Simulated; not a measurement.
# La4Sn2Mg2F12, LDA: a self-consistent calculation at fixed positions

Program: an electronic-structure code (development build), plane waves with its own PAW datasets. The cell is a slab in vacuum. It was generated, and needn't be a real material.

## Input

Lengths are in Å, energies in eV and positions fractional. Keys for the starting density, mixing and convergence are left out.

```yaml
crystal:
  lattice:
    - [6.0809, 0.0, 0.0]
    - [2.929265, 5.102439, 0.0]
    - [0.0, 0.0, 22.16562]
  atoms:
    - { symbol: La, position: [0.983843, 0.929702, 0.140829] }
    - { symbol: La, position: [0.33613, 0.255143, 0.348949] }
    - { symbol: Sn, position: [0.6285, 0.64159, 0.089485] }
    - { symbol: Sn, position: [0.988623, 0.934975, 0.29497] }
    - { symbol: Mg, position: [0.313077, 0.28916, 0.189887] }
    - { symbol: Mg, position: [0.650964, 0.580055, 0.403368] }
    - { symbol: F, position: [0.819435, 0.734802, 0.030034] }
    - { symbol: F, position: [0.173558, 0.053522, 0.247495] }
    - { symbol: F, position: [0.490873, 0.961904, 0.123086] }
    - { symbol: F, position: [0.79901, 0.245607, 0.332943] }
    - { symbol: F, position: [0.934766, 0.46471, 0.142774] }
    - { symbol: F, position: [0.25732, 0.753248, 0.356286] }
    - { symbol: F, position: [0.861716, 0.229946, 0.051416] }
    - { symbol: F, position: [0.153563, 0.580437, 0.25824] }
    - { symbol: F, position: [0.347601, 0.78174, 0.024957] }
    - { symbol: F, position: [0.715606, 0.077891, 0.233577] }
    - { symbol: F, position: [0.404659, 0.562898, 0.128413] }
    - { symbol: F, position: [0.769318, 0.823747, 0.346694] }
    - { symbol: La, position: [0.279601, 0.294975, 0.030452] }
    - { symbol: La, position: [0.657345, 0.594039, 0.243564] }
kpoints:
  mp_grid: { grid: [4, 4, 1], shift: [0.5, 0.5, 0.0] }
magnetization:
  spin_polarized: false
scf:
  occupations: { method: fermi_dirac, width: 0.1103 }
  lower_state_search: "off"
hamiltonian:
  pseudopotentials: { kind: paw }
  xc: lda
basis:
  ecutwfc: 420
```

## Result

- Free energy: -49392.9392 eV per cell, -2469.6470 eV per atom (its zero depends on the PAW datasets)
- Energy extrapolated to zero smearing: -49392.5446 eV per cell
- Valence electrons: 176
- k-points at the start of the run: 8
- Spin: not polarised

Electrons near each atom are the smooth valence density's integral over a sphere (radii in Å: La 1.40, Sn 1.40, Mg 1.40, F 0.96). The spheres may overlap, only waves up to 11 Å⁻¹ are summed, and the values aren't ionic charges.

| Atom | Electrons |
|---|---|
| La 1 | 8.27 |
| La 2 | 8.20 |
| Sn 3 | 13.50 |
| Sn 4 | 13.56 |
| Mg 5 | 9.09 |
| Mg 6 | 8.87 |
| F 7 | 6.70 |
| F 8 | 6.76 |
| F 9 | 6.83 |
| F 10 | 6.82 |
| F 11 | 6.73 |
| F 12 | 6.72 |
| F 13 | 6.66 |
| F 14 | 6.75 |
| F 15 | 6.68 |
| F 16 | 6.75 |
| F 17 | 6.81 |
| F 18 | 6.71 |
| La 19 | 8.15 |
| La 20 | 8.29 |

Long-wave Fourier components of the smooth valence density, as its integral over the cell times exp(-iG·r), in electrons:

| h k l | d, Å | Re | Im |
|---|---|---|---|
| 0 0 1 | 22.166 | 38.0 | -123 |
| 0 0 2 | 11.083 | -26.1 | -18.5 |
| 0 0 3 | 7.388 | 26.6 | -21.1 |
| 0 0 4 | 5.541 | -10.4 | -33.5 |
| 1 0 0 | 5.274 | -1.63 | 6.92 |
| 1 1 0 | 5.174 | 4.32 | -8.54 |
| 1 0 1 | 5.130 | -0.81 | -6.31 |
| 1 0 -1 | 5.130 | -8.18 | 1.38 |
| 0 1 0 | 5.102 | -3.32 | 14.6 |
| 1 1 1 | 5.038 | -8.66 | -15.2 |
| 1 1 -1 | 5.038 | -10.4 | -1.30 |
| 0 1 1 | 4.972 | 2.55 | 0.57 |
| 0 1 -1 | 4.972 | -10.9 | 5.51 |
| 1 0 2 | 4.762 | -16.5 | 12.3 |

This state isn't known to be the ground state.
